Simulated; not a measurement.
# ReO6YSr2, r2SCAN with spin-orbit coupling: a self-consistent calculation at fixed positions

Program: an electronic-structure code (development build), plane waves with its own PAW datasets. The cell matches entry 1534232 of the Crystallography Open Database, at 1.033 times its volume per atom.

## Input

Lengths are in Å, energies in eV and positions fractional. Keys for the starting density, mixing and convergence are left out.

```yaml
crystal:
  lattice:
    - [0.0, 4.143017, 4.143017]
    - [4.143017, 0.0, 4.143017]
    - [4.143017, 4.143017, 0.0]
  atoms:
    - { symbol: Re, position: [0.0, 0.0, 0.0] }
    - { symbol: O, position: [0.75, 0.25, 0.25] }
    - { symbol: O, position: [0.25, 0.75, 0.25] }
    - { symbol: O, position: [0.25, 0.75, 0.75] }
    - { symbol: O, position: [0.75, 0.25, 0.75] }
    - { symbol: O, position: [0.25, 0.25, 0.75] }
    - { symbol: O, position: [0.75, 0.75, 0.25] }
    - { symbol: "Y", position: [0.5, 0.5, 0.5] }
    - { symbol: Sr, position: [0.25, 0.25, 0.25] }
    - { symbol: Sr, position: [0.75, 0.75, 0.75] }
kpoints:
  mp_grid: { grid: [4, 4, 4], shift: [0.0, 0.0, 0.0] }
magnetization:
  noncollinear: true
  spin_orbit: true
scf:
  occupations: { method: fermi_dirac }
hamiltonian:
  pseudopotentials: { kind: paw_fr }
  xc: r2scan
basis:
  ecutwfc: 500
```

## Result

- Free energy: -25235.2387 eV per cell, -2523.5239 eV per atom (its zero depends on the PAW datasets)
- Energy extrapolated to zero smearing: -25235.1544 eV per cell
- Valence electrons: 82
- k-points at the start of the run: 8
- Spin: spinor wavefunctions, with every site's spin moment under 0.01 μB

Electrons near each atom are the smooth valence density's integral over a sphere (radii in Å: Re 1.40, O 0.95, Y 1.40, Sr 1.40). The spheres may overlap, only waves up to 11 Å⁻¹ are summed, and the values aren't ionic charges.

| Atom | Electrons |
|---|---|
| Re 1 | 13.66 |
| O 2 | 5.73 |
| O 3 | 5.73 |
| O 4 | 5.73 |
| O 5 | 5.73 |
| O 6 | 5.73 |
| O 7 | 5.73 |
| Y 8 | 9.79 |
| Sr 9 | 7.93 |
| Sr 10 | 7.93 |

Long-wave Fourier components of the smooth valence density, as its integral over the cell times exp(-iG·r), in electrons:

| h k l | d, Å | Re | Im |
|---|---|---|---|
| 0 0 1 | 4.784 | 3.43 | 0.00 |
| 0 1 0 | 4.784 | 3.43 | 0.00 |
| 1 0 0 | 4.784 | 3.43 | 0.00 |
| 1 1 1 | 4.784 | 3.43 | 0.00 |
| 0 1 1 | 4.143 | 15.7 | 0.00 |
| 1 0 1 | 4.143 | 15.7 | 0.00 |
| 1 1 0 | 4.143 | 15.7 | 0.00 |
| 0 1 -1 | 2.930 | 13.0 | 0.00 |
| 1 0 -1 | 2.930 | 13.0 | 0.00 |
| 1 1 2 | 2.930 | 13.0 | 0.00 |
| 1 2 1 | 2.930 | 13.0 | 0.00 |
| 1 -1 0 | 2.930 | 13.0 | 0.00 |
| 2 1 1 | 2.930 | 13.0 | 0.00 |
| 0 1 2 | 2.498 | 2.24 | 0.00 |

A later search on this cell and these settings reached a state 35 meV per atom lower, so the state above isn't the ground state.
